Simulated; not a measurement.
# Ga2Ag, PBE: a self-consistent calculation at fixed positions

Program: an electronic-structure code (development build), plane waves with its own PAW datasets. The cell is a known structure type with other elements put in, then strained and with its atoms displaced. It was generated, and needn't be a real material.

## Input

Lengths are in Å, energies in eV and positions fractional. Keys for the starting density, mixing and convergence are left out.

```yaml
crystal:
  lattice:
    - [3.003287, -0.013642, 0.047185]
    - [-0.013642, 2.915033, -0.015743]
    - [0.097354, -0.032482, 6.096159]
  atoms:
    - { symbol: Ga, position: [0.475655, 0.591739, 0.29937] }
    - { symbol: Ga, position: [0.478863, 0.518317, 0.725138] }
    - { symbol: Ag, position: [0.062208, 0.965988, 0.980367] }
kpoints:
  mp_grid: { grid: [6, 6, 3], shift: [0.5, 0.5, 0.0] }
magnetization:
  spin_polarized: false
scf:
  occupations: { method: fermi_dirac }
  lower_state_search: "off"
hamiltonian:
  pseudopotentials: { kind: paw }
  xc: pbe
basis:
  ecutwfc: 420
```

## Result

- Free energy: -15156.1931 eV per cell, -5052.0644 eV per atom (its zero depends on the PAW datasets)
- Energy extrapolated to zero smearing: -15156.1811 eV per cell
- Valence electrons: 45
- k-points at the start of the run: 54
- Spin: not polarised

Electrons near each atom are the smooth valence density's integral over a sphere (radii in Å: Ga 1.40, Ag 1.40). The spheres may overlap, only waves up to 11 Å⁻¹ are summed, and the values aren't ionic charges.

| Atom | Electrons |
|---|---|
| Ga 1 | 11.92 |
| Ga 2 | 12.16 |
| Ag 3 | 18.36 |

Long-wave Fourier components of the smooth valence density, as its integral over the cell times exp(-iG·r), in electrons:

| h k l | d, Å | Re | Im |
|---|---|---|---|
| 0 0 1 | 6.094 | 11.5 | 2.51 |
| 0 0 2 | 3.047 | -3.73 | 5.63 |
| 1 0 0 | 3.002 | -6.30 | -7.42 |
| 0 1 0 | 2.915 | -4.28 | 8.52 |
| 1 0 1 | 2.727 | 15.1 | -2.87 |
| 1 0 -1 | 2.660 | 13.9 | -4.77 |
| 0 1 -1 | 2.640 | 11.4 | 1.04 |
| 0 1 1 | 2.619 | 17.5 | 0.69 |
| 1 0 2 | 2.173 | 22.3 | -1.45 |
| 0 1 -2 | 2.117 | 22.7 | -2.98 |
| 1 0 -2 | 2.105 | 19.3 | -1.55 |
| 1 -1 0 | 2.101 | 19.6 | 1.53 |
| 0 1 2 | 2.095 | 17.5 | -1.35 |
| 1 1 0 | 2.082 | 22.3 | -4.36 |

This state isn't known to be the ground state.
